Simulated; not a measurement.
# Ag6Se4Rb2, PBE: a self-consistent calculation at fixed positions

Program: an electronic-structure code (development build), plane waves with its own PAW datasets. The cell matches entry 1510035 of the Crystallography Open Database, at 0.988 times its volume per atom.

## Input

Lengths are in Å, energies in eV and positions fractional. Keys for the starting density, mixing and convergence are left out.

```yaml
crystal:
  lattice:
    - [0.0, 4.389519, 0.0]
    - [8.293969, -2.194759, 0.0]
    - [3.57571, 0.0, -8.061445]
  atoms:
    - { symbol: Ag, position: [0.0568, 0.1136, 0.601] }
    - { symbol: Ag, position: [0.9432, 0.8864, 0.399] }
    - { symbol: Se, position: [0.5192, 0.0384, 0.7801] }
    - { symbol: Se, position: [0.4808, 0.9616, 0.2199] }
    - { symbol: Ag, position: [0.5922, 0.1844, 0.3559] }
    - { symbol: Ag, position: [0.4078, 0.8156, 0.6441] }
    - { symbol: Ag, position: [0.6891, 0.3782, 0.5587] }
    - { symbol: Ag, position: [0.3109, 0.6218, 0.4413] }
    - { symbol: Se, position: [0.1993, 0.3986, 0.3029] }
    - { symbol: Se, position: [0.8007, 0.6014, 0.6971] }
    - { symbol: Rb, position: [0.1358, 0.2716, 0.9531] }
    - { symbol: Rb, position: [0.8642, 0.7284, 0.0469] }
kpoints:
  mp_grid: { grid: [4, 3, 3], shift: [0.0, 0.5, 0.0] }
magnetization:
  spin_polarized: false
scf:
  occupations: { method: fermi_dirac }
  lower_state_search: "off"
hamiltonian:
  pseudopotentials: { kind: paw }
  xc: pbe
basis:
  ecutwfc: 420
```

## Result

- Free energy: -73959.2628 eV per cell, -6163.2719 eV per atom (its zero depends on the PAW datasets)
- Energy extrapolated to zero smearing: -73959.2540 eV per cell
- Valence electrons: 196
- k-points at the start of the run: 19
- Spin: not polarised

Electrons near each atom are the smooth valence density's integral over a sphere (radii in Å: Ag 1.40, Se 1.40, Rb 1.40). The spheres may overlap, only waves up to 11 Å⁻¹ are summed, and the values aren't ionic charges.

| Atom | Electrons |
|---|---|
| Ag 1 | 18.09 |
| Ag 2 | 18.09 |
| Se 3 | 15.07 |
| Se 4 | 15.07 |
| Ag 5 | 18.06 |
| Ag 6 | 18.06 |
| Ag 7 | 18.07 |
| Ag 8 | 18.07 |
| Se 9 | 15.01 |
| Se 10 | 15.01 |
| Rb 11 | 7.46 |
| Rb 12 | 7.46 |

Long-wave Fourier components of the smooth valence density, as its integral over the cell times exp(-iG·r), in electrons:

| h k l | d, Å | Re | Im |
|---|---|---|---|
| 0 0 1 | 8.061 | -73.2 | 0.00 |
| 0 1 0 | 7.582 | 18.4 | 0.00 |
| 0 1 1 | 7.158 | -3.43 | 0.00 |
| 0 1 -1 | 4.660 | 12.5 | 0.00 |
| 0 1 2 | 4.368 | -8.58 | 0.00 |
| 1 0 0 | 4.216 | -18.4 | 0.00 |
| 1 -1 0 | 4.216 | -18.4 | 0.00 |
| 0 2 1 | 4.137 | 22.9 | 0.00 |
| 0 0 2 | 4.031 | -10.7 | 0.00 |
| 1 0 1 | 3.922 | -11.4 | 0.00 |
| 1 -1 -1 | 3.922 | -11.4 | 0.00 |
| 0 2 0 | 3.791 | 4.65 | 0.00 |
| 0 2 2 | 3.579 | -26.1 | 0.00 |
| 1 -1 1 | 3.574 | 16.2 | 0.00 |

This state isn't known to be the ground state.
